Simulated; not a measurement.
# SmCo2In9, PBEsol: a self-consistent calculation at fixed positions

Program: an electronic-structure code (development build), plane waves with its own PAW datasets. The cell is a known structure type with other elements put in, then strained and with its atoms displaced. It was generated, and needn't be a real material.

## Input

Lengths are in Å, energies in eV and positions fractional. Keys for the starting density, mixing and convergence are left out.

```yaml
crystal:
  lattice:
    - [4.077181, 7.313726, 0.03173]
    - [-4.217619, 7.394808, -0.003371]
    - [0.016914, 0.00789, 4.09238]
  atoms:
    - { symbol: Sm, position: [0.010468, 0.994234, 0.001611] }
    - { symbol: Co, position: [0.350221, 0.333939, 0.986844] }
    - { symbol: Co, position: [0.673344, 0.668017, 0.995183] }
    - { symbol: In, position: [0.220945, 0.207561, 0.496658] }
    - { symbol: In, position: [0.803318, 0.412331, 0.51282] }
    - { symbol: In, position: [0.596316, 0.191451, 0.497085] }
    - { symbol: In, position: [0.791298, 0.798459, 0.509848] }
    - { symbol: In, position: [0.199119, 0.588993, 0.486448] }
    - { symbol: In, position: [0.435808, 0.78696, 0.469829] }
    - { symbol: In, position: [0.009046, 0.496518, 0.977867] }
    - { symbol: In, position: [0.504928, 0.50523, 0.982671] }
    - { symbol: In, position: [0.491721, 0.998424, 0.98141] }
kpoints:
  mp_grid: { grid: [3, 3, 5], shift: [0.5, 0.0, 0.5] }
magnetization:
  spin_polarized: false
scf:
  occupations: { method: gaussian, width: 0.0261 }
  lower_state_search: "off"
hamiltonian:
  pseudopotentials: { kind: paw }
  xc: pbesol
basis:
  ecutwfc: 420
```

## Result

- Free energy: -68054.8730 eV per cell, -5671.2394 eV per atom (its zero depends on the PAW datasets)
- Energy extrapolated to zero smearing: -68054.8579 eV per cell
- Valence electrons: 167
- k-points at the start of the run: 23
- Spin: not polarised

Electrons near each atom are the smooth valence density's integral over a sphere (radii in Å: Sm 1.40, Co 1.39, In 1.40). The spheres may overlap, only waves up to 11 Å⁻¹ are summed, and the values aren't ionic charges.

| Atom | Electrons |
|---|---|
| Sm 1 | 13.61 |
| Co 2 | 17.03 |
| Co 3 | 17.12 |
| In 4 | 11.61 |
| In 5 | 11.59 |
| In 6 | 11.60 |
| In 7 | 11.62 |
| In 8 | 11.58 |
| In 9 | 11.66 |
| In 10 | 11.78 |
| In 11 | 11.75 |
| In 12 | 11.82 |

Long-wave Fourier components of the smooth valence density, as its integral over the cell times exp(-iG·r), in electrons:

| h k l | d, Å | Re | Im |
|---|---|---|---|
| 1 1 0 | 7.353 | -23.2 | 0.71 |
| 0 1 0 | 7.285 | -20.1 | 1.27 |
| 1 0 0 | 7.165 | -22.3 | 1.24 |
| 1 2 0 | 4.256 | 22.7 | -0.40 |
| 2 1 0 | 4.185 | 24.2 | -0.15 |
| 1 -1 0 | 4.147 | 21.2 | -0.75 |
| 0 0 1 | 4.092 | 11.4 | 3.32 |
| 2 2 0 | 3.677 | -1.32 | 1.59 |
| 0 2 0 | 3.642 | 1.15 | -0.57 |
| 2 0 0 | 3.582 | 3.44 | -0.59 |
| 1 1 1 | 3.582 | -4.92 | -3.62 |
| 0 1 -1 | 3.576 | -9.74 | 2.83 |
| 1 1 -1 | 3.570 | -2.85 | 1.78 |
| 1 0 1 | 3.568 | -9.54 | -1.58 |

This state isn't known to be the ground state.
